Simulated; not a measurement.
# B3NaBa4N6, PBE: a self-consistent calculation at fixed positions

Program: an electronic-structure code (development build), plane waves with its own PAW datasets. The cell is strained, with displaced atoms. It was generated, and needn't be a real material.

## Input

Lengths are in Å, energies in eV and positions fractional. Keys for the starting density, mixing and convergence are left out.

```yaml
crystal:
  lattice:
    - [-3.874689, 3.883637, 3.877273]
    - [3.864821, -3.884679, 3.868446]
    - [3.871927, 3.881917, -3.878315]
  atoms:
    - { symbol: B, position: [0.008358, 0.515612, 0.500257] }
    - { symbol: B, position: [0.509183, 0.002573, 0.491942] }
    - { symbol: B, position: [0.497068, 0.490309, 0.99747] }
    - { symbol: Na, position: [0.980868, 0.991009, 0.004922] }
    - { symbol: Ba, position: [0.494589, 0.483986, 0.48636] }
    - { symbol: Ba, position: [0.515158, 0.005199, 0.006657] }
    - { symbol: Ba, position: [0.005775, 0.014381, 0.50349] }
    - { symbol: Ba, position: [0.001248, 0.50482, 0.9987] }
    - { symbol: "N", position: [0.992992, 0.317713, 0.319781] }
    - { symbol: "N", position: [0.326258, 0.983885, 0.338646] }
    - { symbol: "N", position: [0.011994, 0.67704, 0.668737] }
    - { symbol: "N", position: [0.678526, 0.013833, 0.677376] }
    - { symbol: "N", position: [0.330836, 0.340563, 0.014051] }
    - { symbol: "N", position: [0.664438, 0.653208, 0.981976] }
kpoints:
  mp_grid: { grid: [4, 4, 4], shift: [0.5, 0.5, 0.0] }
magnetization:
  spin_polarized: false
scf:
  occupations: { method: methfessel_paxton, width: 0.1818 }
  lower_state_search: "off"
hamiltonian:
  pseudopotentials: { kind: paw }
  xc: pbe
basis:
  ecutwfc: 420
```

## Result

- Free energy: -28068.9277 eV per cell, -2004.9234 eV per atom (its zero depends on the PAW datasets)
- Energy extrapolated to zero smearing: -28068.9277 eV per cell
- Valence electrons: 88
- k-points at the start of the run: 32
- Spin: not polarised

Electrons near each atom are the smooth valence density's integral over a sphere (radii in Å: B 1.15, Na 1.40, Ba 1.40, N 1.02). The spheres may overlap, only waves up to 11 Å⁻¹ are summed, and the values aren't ionic charges.

| Atom | Electrons |
|---|---|
| B 1 | 4.51 |
| B 2 | 4.82 |
| B 3 | 4.61 |
| Na 4 | 8.40 |
| Ba 5 | 7.43 |
| Ba 6 | 7.43 |
| Ba 7 | 7.43 |
| Ba 8 | 7.45 |
| N 9 | 5.03 |
| N 10 | 5.22 |
| N 11 | 5.17 |
| N 12 | 5.09 |
| N 13 | 5.15 |
| N 14 | 5.09 |

Long-wave Fourier components of the smooth valence density, as the integral over the cell of the density times exp(-iG·r), in electrons:

| h k l | d, Å | Re | Im |
|---|---|---|---|
| 0 1 -1 | 5.485 | 5.39 | 0.89 |
| 1 0 0 | 5.483 | 6.23 | 0.90 |
| 1 -1 0 | 5.483 | 5.59 | 0.83 |
| 1 0 -1 | 5.481 | 6.46 | 1.65 |
| 0 0 1 | 5.479 | 6.30 | -0.79 |
| 0 1 0 | 5.467 | 5.89 | -0.95 |
| 1 -1 1 | 3.883 | 5.03 | 0.80 |
| 1 1 -1 | 3.873 | 4.39 | 2.03 |
| 1 -1 -1 | 3.868 | 4.34 | 1.33 |
| 2 -1 0 | 3.169 | -5.99 | 1.02 |
| 0 1 -2 | 3.168 | -4.45 | 1.03 |
| 1 -2 1 | 3.167 | -4.86 | -0.14 |
| 2 0 -1 | 3.166 | -6.52 | 1.95 |
| 1 1 -2 | 3.166 | -7.90 | 1.85 |

This state isn't known to be the ground state.
